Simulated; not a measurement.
# O2Ir5CuS, r2SCANh: a self-consistent calculation at fixed positions

Program: an electronic-structure code (development build), plane waves with its own PAW datasets. The cell is a known structure type with other elements put in, at an estimated volume. It was generated, and needn't be a real material.

## Input

Lengths are in Å, energies in eV and positions fractional. Keys for the starting density, mixing and convergence are left out.

```yaml
crystal:
  lattice:
    - [4.198727, 0.0, 0.0]
    - [0.0, 4.198727, 0.0]
    - [0.0, 0.0, 7.559462]
  atoms:
    - { symbol: O, position: [0.0, 0.0, 0.2198] }
    - { symbol: O, position: [0.0, 0.0, 0.7802] }
    - { symbol: Ir, position: [0.5, 0.0, 0.2622] }
    - { symbol: Ir, position: [0.0, 0.5, 0.2622] }
    - { symbol: Ir, position: [0.5, 0.0, 0.7378] }
    - { symbol: Ir, position: [0.0, 0.5, 0.7378] }
    - { symbol: Cu, position: [0.0, 0.0, 0.0] }
    - { symbol: Ir, position: [0.0, 0.0, 0.5] }
    - { symbol: S, position: [0.5, 0.5, 0.5] }
kpoints:
  mp_grid: { grid: [3, 3, 2], shift: [0, 0, 0] }
magnetization:
  spin_polarized: false
scf:
  occupations: { method: fermi_dirac }
hamiltonian:
  pseudopotentials: { kind: paw }
  xc: r2scanh
basis:
  ecutwfc: 500
```

## Result

The hybrid ran on the mesh above. Its free energy and density were then corrected to a 4×4×3 mesh, by adding the change that an r2SCAN run showed between the two meshes.

- Free energy: -68391.5905 eV per cell, -7599.0656 eV per atom (its zero depends on the PAW datasets)
- Valence electrons: 122
- k-points at the start of the run: 6
- Spin: not polarised

Electrons near each atom are the smooth valence density's integral over a sphere (radii in Å: O 0.95, Ir 1.40, Cu 1.40, S 1.32). The spheres may overlap, only waves up to 11 Å⁻¹ are summed, and the values aren't ionic charges.

| Atom | Electrons |
|---|---|
| O 1 | 5.95 |
| O 2 | 5.95 |
| Ir 3 | 15.92 |
| Ir 4 | 15.92 |
| Ir 5 | 15.92 |
| Ir 6 | 15.92 |
| Cu 7 | 20.20 |
| Ir 8 | 16.12 |
| S 9 | 5.13 |

Long-wave Fourier components of the smooth valence density, as its integral over the cell times exp(-iG·r), in electrons:

| h k l | d, Å | Re | Im |
|---|---|---|---|
| 0 0 1 | 7.559 | -5.21 | 0.00 |
| 0 1 0 | 4.199 | 35.0 | 0.00 |
| 1 0 0 | 4.199 | 35.0 | 0.00 |
| 0 0 2 | 3.780 | -24.7 | 0.00 |
| 0 1 1 | 3.671 | 9.04 | 0.00 |
| 0 1 -1 | 3.671 | 9.04 | 0.00 |
| 1 0 1 | 3.671 | 9.04 | 0.00 |
| 1 0 -1 | 3.671 | 9.04 | 0.00 |
| 1 1 0 | 2.969 | -4.40 | 0.00 |
| 1 -1 0 | 2.969 | -4.40 | 0.00 |
| 0 1 2 | 2.809 | 13.8 | 0.00 |
| 0 1 -2 | 2.809 | 13.8 | 0.00 |
| 1 0 2 | 2.809 | 13.8 | 0.00 |
| 1 0 -2 | 2.809 | 13.8 | 0.00 |

This state isn't known to be the ground state.
